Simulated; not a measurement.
# Ga4Pd2Cl2, a composed functional: a self-consistent calculation at fixed positions

Program: an electronic-structure code (development build), plane waves with its own PAW datasets. The cell is a known structure type with other elements put in, then strained and with its atoms displaced. It was generated, and needn't be a real material.

## Input

Lengths are in Å, energies in eV and positions fractional. Keys for the starting density, mixing and convergence are left out.

```yaml
crystal:
  lattice:
    - [3.460545, -0.002875, 0.000748]
    - [1.734515, -5.123481, 0.004025]
    - [-0.001633, 0.005398, -7.572342]
  atoms:
    - { symbol: Ga, position: [0.623197, 0.738074, 0.951588] }
    - { symbol: Ga, position: [0.385869, 0.222224, 0.472716] }
    - { symbol: Ga, position: [0.409213, 0.16929, 0.055906] }
    - { symbol: Ga, position: [0.537707, 0.79408, 0.552601] }
    - { symbol: Pd, position: [0.089436, 0.814677, 0.76072] }
    - { symbol: Pd, position: [0.957958, 0.203617, 0.261313] }
    - { symbol: Cl, position: [0.844114, 0.361926, 0.722393] }
    - { symbol: Cl, position: [0.163029, 0.66842, 0.243098] }
kpoints:
  mp_grid: { grid: [6, 4, 3], shift: [0.5, 0.0, 0.5] }
magnetization:
  spin_polarized: false
scf:
  occupations: { method: fermi_dirac, width: 0.0403 }
  lower_state_search: "off"
hamiltonian:
  pseudopotentials: { kind: paw }
  xc: { exchange: r2scan, correlation: pbesol }
basis:
  ecutwfc: 500
```

## Result

- Free energy: -31340.4585 eV per cell, -3917.5573 eV per atom (its zero depends on the PAW datasets)
- Energy extrapolated to zero smearing: -31340.4522 eV per cell
- Valence electrons: 102
- k-points at the start of the run: 36
- Spin: not polarised

Electrons near each atom are the smooth valence density's integral over a sphere (radii in Å: Ga 1.40, Pd 1.40, Cl 1.28). The spheres may overlap, only waves up to 11 Å⁻¹ are summed, and the values aren't ionic charges.

| Atom | Electrons |
|---|---|
| Ga 1 | 12.36 |
| Ga 2 | 12.36 |
| Ga 3 | 12.33 |
| Ga 4 | 12.38 |
| Pd 5 | 17.77 |
| Pd 6 | 17.73 |
| Cl 7 | 6.32 |
| Cl 8 | 6.25 |

Long-wave Fourier components of the smooth valence density, as its integral over the cell times exp(-iG·r), in electrons:

| h k l | d, Å | Re | Im |
|---|---|---|---|
| 0 0 1 | 7.572 | -1.32 | 1.21 |
| 0 1 0 | 5.122 | 14.0 | 1.16 |
| 0 1 -1 | 4.245 | 30.4 | 5.26 |
| 0 1 1 | 4.240 | -30.3 | 4.17 |
| 0 0 2 | 3.786 | -2.21 | -1.71 |
| 1 1 0 | 3.280 | -6.55 | -8.93 |
| 1 0 0 | 3.277 | -4.18 | -6.10 |
| 0 1 -2 | 3.047 | 4.89 | 1.95 |
| 0 1 2 | 3.043 | -0.03 | -2.49 |
| 1 1 -1 | 3.011 | 1.33 | -2.39 |
| 1 1 1 | 3.009 | -4.83 | 4.65 |
| 1 0 1 | 3.007 | -0.56 | 1.71 |
| 1 0 -1 | 3.007 | 3.22 | 6.36 |
| 0 2 0 | 2.561 | -44.7 | -4.56 |

This state isn't known to be the ground state.
